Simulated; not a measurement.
# Cr2Na4F8, r2SCAN: a self-consistent calculation at fixed positions

Program: an electronic-structure code (development build), plane waves with its own PAW datasets. The cell is strained, with displaced atoms. It was generated, and needn't be a real material.

## Input

Lengths are in Å, energies in eV and positions fractional. Keys for the starting density, mixing and convergence are left out.

```yaml
crystal:
  lattice:
    - [3.342558, 0.002253, 0.011783]
    - [0.006426, 9.873009, 0.057743]
    - [-0.2613, 0.034024, 5.817615]
  atoms:
    - { symbol: Cr, position: [0.998422, 0.004451, 0.005557] }
    - { symbol: Cr, position: [0.018468, 0.503066, 0.488247] }
    - { symbol: Na, position: [0.512009, 0.173577, 0.41604] }
    - { symbol: Na, position: [0.466276, 0.678664, 0.076299] }
    - { symbol: Na, position: [0.491619, 0.826898, 0.590681] }
    - { symbol: Na, position: [0.491409, 0.327072, 0.916674] }
    - { symbol: F, position: [0.572367, 0.455302, 0.247882] }
    - { symbol: F, position: [0.4278, 0.955997, 0.245913] }
    - { symbol: F, position: [0.452002, 0.555353, 0.745845] }
    - { symbol: F, position: [0.562752, 0.045814, 0.771916] }
    - { symbol: F, position: [0.033037, 0.192647, 0.144285] }
    - { symbol: F, position: [0.001603, 0.693628, 0.354075] }
    - { symbol: F, position: [0.011353, 0.798337, 0.870265] }
    - { symbol: F, position: [0.958057, 0.298186, 0.625439] }
kpoints:
  mp_grid: { grid: [5, 2, 3], shift: [0.5, 0.5, 0.5] }
magnetization:
  spin_polarized: false
scf:
  occupations: { method: cold, width: 0.0125 }
  lower_state_search: "off"
hamiltonian:
  pseudopotentials: { kind: paw }
  xc: r2scan
basis:
  ecutwfc: 500
```

## Result

- Free energy: -19207.2743 eV per cell, -1371.9482 eV per atom (its zero depends on the PAW datasets)
- Energy extrapolated to zero smearing: -19207.2743 eV per cell
- Valence electrons: 120
- k-points at the start of the run: 15
- Spin: not polarised

Electrons near each atom are the smooth valence density's integral over a sphere (radii in Å: Cr 1.40, Na 1.40, F 0.96). The spheres may overlap, only waves up to 11 Å⁻¹ are summed, and the values aren't ionic charges.

| Atom | Electrons |
|---|---|
| Cr 1 | 13.19 |
| Cr 2 | 13.02 |
| Na 3 | 8.36 |
| Na 4 | 8.37 |
| Na 5 | 8.28 |
| Na 6 | 8.27 |
| F 7 | 6.72 |
| F 8 | 6.73 |
| F 9 | 6.71 |
| F 10 | 6.73 |
| F 11 | 6.74 |
| F 12 | 6.74 |
| F 13 | 6.73 |
| F 14 | 6.72 |

Long-wave Fourier components of the smooth valence density, as its integral over the cell times exp(-iG·r), in electrons:

| h k l | d, Å | Re | Im |
|---|---|---|---|
| 0 1 0 | 9.873 | 0.41 | 0.40 |
| 0 0 1 | 5.818 | 1.36 | -1.74 |
| 0 1 1 | 5.038 | 16.8 | 1.22 |
| 0 1 -1 | 4.987 | 18.7 | 0.40 |
| 0 2 0 | 4.936 | 5.99 | -2.71 |
| 0 2 1 | 3.786 | -9.12 | -2.07 |
| 0 2 -1 | 3.743 | 9.92 | 1.47 |
| 1 0 0 | 3.340 | -6.29 | -2.38 |
| 0 3 0 | 3.291 | 0.67 | -0.46 |
| 1 1 0 | 3.165 | 5.05 | -0.11 |
| 1 -1 0 | 3.162 | -5.16 | 0.10 |
| 1 0 -1 | 2.950 | 1.38 | 0.62 |
| 0 0 2 | 2.909 | 6.59 | 1.52 |
| 0 3 1 | 2.879 | 28.5 | -3.06 |

This state isn't known to be the ground state.
